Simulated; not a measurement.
# P2ZrH2F6, PBE: a self-consistent calculation at fixed positions

Program: an electronic-structure code (development build), plane waves with its own PAW datasets. The cell is a known structure type with other elements put in, then strained and with its atoms displaced. It was generated, and needn't be a real material.

## Input

Lengths are in Å, energies in eV and positions fractional. Keys for the starting density, mixing and convergence are left out.

```yaml
crystal:
  lattice:
    - [5.762072, 0.109509, 0.125249]
    - [-2.786199, 5.004689, 0.002844]
    - [0.12897, 0.077843, 5.94261]
  atoms:
    - { symbol: P, position: [0.326828, 0.672851, 0.285033] }
    - { symbol: P, position: [0.689261, 0.365771, 0.720213] }
    - { symbol: Zr, position: [0.011208, 0.031237, 0.996641] }
    - { symbol: H, position: [0.322343, 0.668108, 0.560211] }
    - { symbol: H, position: [0.667793, 0.344091, 0.440006] }
    - { symbol: F, position: [0.174032, 0.803696, 0.220705] }
    - { symbol: F, position: [0.207813, 0.365659, 0.245071] }
    - { symbol: F, position: [0.634814, 0.829244, 0.213293] }
    - { symbol: F, position: [0.801056, 0.15447, 0.794341] }
    - { symbol: F, position: [0.883949, 0.67758, 0.767564] }
    - { symbol: F, position: [0.3834, 0.181422, 0.790737] }
kpoints:
  mp_grid: { grid: [4, 4, 3], shift: [0.0, 0.0, 0.5] }
magnetization:
  spin_polarized: false
scf:
  occupations: { method: fermi_dirac }
  lower_state_search: "off"
hamiltonian:
  pseudopotentials: { kind: paw }
  xc: pbe
basis:
  ecutwfc: 420
```

## Result

- Free energy: -10567.5555 eV per cell, -960.6869 eV per atom (its zero depends on the PAW datasets)
- Energy extrapolated to zero smearing: -10567.3934 eV per cell
- Valence electrons: 66
- k-points at the start of the run: 26
- Spin: not polarised

Electrons near each atom are the smooth valence density's integral over a sphere (radii in Å: P 1.39, Zr 1.40, H 0.66, F 0.96). The spheres may overlap, only waves up to 11 Å⁻¹ are summed, and the values aren't ionic charges.

| Atom | Electrons |
|---|---|
| P 1 | 8.82 |
| P 2 | 7.20 |
| Zr 3 | 10.12 |
| H 4 | 0.63 |
| H 5 | 0.63 |
| F 6 | 6.93 |
| F 7 | 6.85 |
| F 8 | 6.84 |
| F 9 | 6.83 |
| F 10 | 6.82 |
| F 11 | 6.85 |

Long-wave Fourier components of the smooth valence density, as its integral over the cell times exp(-iG·r), in electrons:

| h k l | d, Å | Re | Im |
|---|---|---|---|
| 0 0 1 | 5.937 | 13.6 | 0.15 |
| 1 0 0 | 5.083 | 7.73 | -1.41 |
| 0 1 0 | 5.056 | 8.37 | 0.24 |
| 1 -1 0 | 4.924 | 5.74 | 0.34 |
| 1 0 1 | 3.961 | -7.87 | 2.34 |
| 0 1 1 | 3.897 | 25.0 | 0.28 |
| 1 -1 1 | 3.837 | 24.5 | -0.10 |
| 0 1 -1 | 3.803 | -3.43 | -3.50 |
| 1 0 -1 | 3.769 | 23.6 | -1.56 |
| 1 -1 -1 | 3.745 | -8.26 | 1.84 |
| 0 0 2 | 2.969 | -25.5 | 2.42 |
| 1 1 0 | 2.956 | 0.85 | 5.42 |
| 2 -1 0 | 2.877 | 0.15 | -3.44 |
| 1 -2 0 | 2.863 | -0.32 | 4.72 |

This state isn't known to be the ground state.
